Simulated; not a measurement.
# Rb2CdSe2O6, r2SCAN: a self-consistent calculation at fixed positions

Program: an electronic-structure code (development build), plane waves with its own PAW datasets. The cell is a known structure type with other elements put in, at an estimated volume. It was generated, and needn't be a real material.

## Input

Lengths are in Å, energies in eV and positions fractional. Keys for the starting density, mixing and convergence are left out.

```yaml
crystal:
  lattice:
    - [5.782245, 0.0, 0.0]
    - [-2.891122, 5.007576, 0.0]
    - [-2.891122, 1.669192, 6.882265]
  atoms:
    - { symbol: Rb, position: [0.80169, 0.19831, 0.40497] }
    - { symbol: Rb, position: [0.19831, 0.80169, 0.59503] }
    - { symbol: Cd, position: [0.0, 0.0, 0.0] }
    - { symbol: Se, position: [0.63057, 0.36943, 0.89161] }
    - { symbol: Se, position: [0.36943, 0.63057, 0.10839] }
    - { symbol: O, position: [0.74897, 0.25103, 0.78901] }
    - { symbol: O, position: [0.74897, 0.70893, 0.78901] }
    - { symbol: O, position: [0.29107, 0.25103, 0.78901] }
    - { symbol: O, position: [0.25103, 0.74897, 0.21099] }
    - { symbol: O, position: [0.70893, 0.74897, 0.21099] }
    - { symbol: O, position: [0.25103, 0.29107, 0.21099] }
kpoints:
  mp_grid: { grid: [4, 4, 3], shift: [0.0, 0.0, 0.5] }
magnetization:
  spin_polarized: false
scf:
  occupations: { method: fermi_dirac }
  lower_state_search: "off"
hamiltonian:
  pseudopotentials: { kind: paw }
  xc: r2scan
basis:
  ecutwfc: 500
```

## Result

- Free energy: -29191.6662 eV per cell, -2653.7878 eV per atom (its zero depends on the PAW datasets)
- Energy extrapolated to zero smearing: -29191.6662 eV per cell
- Valence electrons: 106
- k-points at the start of the run: 17
- Spin: not polarised

Electrons near each atom are the smooth valence density's integral over a sphere (radii in Å: Rb 1.40, Cd 1.40, Se 1.40, O 0.95). The spheres may overlap, only waves up to 11 Å⁻¹ are summed, and the values aren't ionic charges.

| Atom | Electrons |
|---|---|
| Rb 1 | 7.44 |
| Rb 2 | 7.44 |
| Cd 3 | 18.61 |
| Se 4 | 17.05 |
| Se 5 | 17.05 |
| O 6 | 5.78 |
| O 7 | 5.78 |
| O 8 | 5.78 |
| O 9 | 5.78 |
| O 10 | 5.78 |
| O 11 | 5.78 |

Long-wave Fourier components of the smooth valence density, as its integral over the cell times exp(-iG·r), in electrons:

| h k l | d, Å | Re | Im |
|---|---|---|---|
| 0 0 1 | 6.882 | 36.8 | 0.00 |
| 0 1 0 | 4.867 | -0.16 | 0.00 |
| 1 0 0 | 4.867 | -0.16 | 0.00 |
| 1 -1 -1 | 4.867 | -0.18 | 0.00 |
| 0 1 1 | 4.505 | 14.9 | 0.00 |
| 1 0 -1 | 4.505 | 14.9 | 0.00 |
| 1 -1 0 | 4.505 | 14.9 | 0.00 |
| 0 1 -1 | 3.594 | -16.0 | 0.00 |
| 1 0 1 | 3.594 | -16.0 | 0.00 |
| 1 -1 -2 | 3.594 | -16.0 | 0.00 |
| 0 0 2 | 3.441 | -2.75 | 0.00 |
| 0 1 2 | 3.186 | 42.0 | 0.00 |
| 1 0 -2 | 3.186 | 42.0 | 0.00 |
| 1 -1 1 | 3.186 | 42.0 | 0.00 |

This state isn't known to be the ground state.
